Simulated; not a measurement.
# SbGa, a composed functional: a self-consistent calculation at fixed positions

Program: an electronic-structure code (development build), plane waves with its own PAW datasets. The cell is a known structure type with other elements put in, at an estimated volume. It was generated, and needn't be a real material.

## Input

Lengths are in Å, energies in eV and positions fractional. Keys for the starting density, mixing and convergence are left out.

```yaml
crystal:
  lattice:
    - [0.0, 2.951793, 2.951793]
    - [2.951793, 0.0, 2.951793]
    - [2.951793, 2.951793, 0.0]
  atoms:
    - { symbol: Sb, position: [0.0, 0.0, 0.0] }
    - { symbol: Ga, position: [0.5, 0.5, 0.5] }
kpoints:
  mp_grid: { grid: [3, 3, 3], shift: [0, 0, 0] }
magnetization:
  spin_polarized: false
scf:
  occupations: { method: fermi_dirac, width: 0.0529 }
hamiltonian:
  pseudopotentials: { kind: paw }
  xc:
    exchange: pbe
    correlation: pbe
    exx: { coeff: 0.483, omega: 0.212 }
basis:
  ecutwfc: 420
```

## Result

The hybrid ran on the mesh above. Its free energy and density were then corrected to a 5×5×5 mesh, by adding the change that a PBE run showed between the two meshes.

- Free energy: -10276.2303 eV per cell, -5138.1152 eV per atom (its zero depends on the PAW datasets)
- Valence electrons: 28
- k-points at the start of the run: 4
- Spin: not polarised

Electrons near each atom are the smooth valence density's integral over a sphere (radii in Å: Sb 1.40, Ga 1.40). The spheres may overlap, only waves up to 11 Å⁻¹ are summed, and the values aren't ionic charges.

| Atom | Electrons |
|---|---|
| Sb 1 | 12.99 |
| Ga 2 | 11.78 |

Long-wave Fourier components of the smooth valence density, as its integral over the cell times exp(-iG·r), in electrons:

| h k l | d, Å | Re | Im |
|---|---|---|---|
| 0 0 1 | 3.408 | 0.07 | 0.00 |
| 0 1 0 | 3.408 | 0.07 | 0.00 |
| 1 0 0 | 3.408 | 0.07 | 0.00 |
| 1 1 1 | 3.408 | 0.07 | 0.00 |
| 0 1 1 | 2.952 | 17.6 | 0.00 |
| 1 0 1 | 2.952 | 17.6 | 0.00 |
| 1 1 0 | 2.952 | 17.6 | 0.00 |
| 0 1 -1 | 2.087 | 13.3 | 0.00 |
| 1 0 -1 | 2.087 | 13.3 | 0.00 |
| 1 1 2 | 2.087 | 13.3 | 0.00 |
| 1 2 1 | 2.087 | 13.3 | 0.00 |
| 1 -1 0 | 2.087 | 13.3 | 0.00 |
| 2 1 1 | 2.087 | 13.3 | 0.00 |
| 0 1 2 | 1.780 | -1.28 | 0.00 |

This state isn't known to be the ground state.
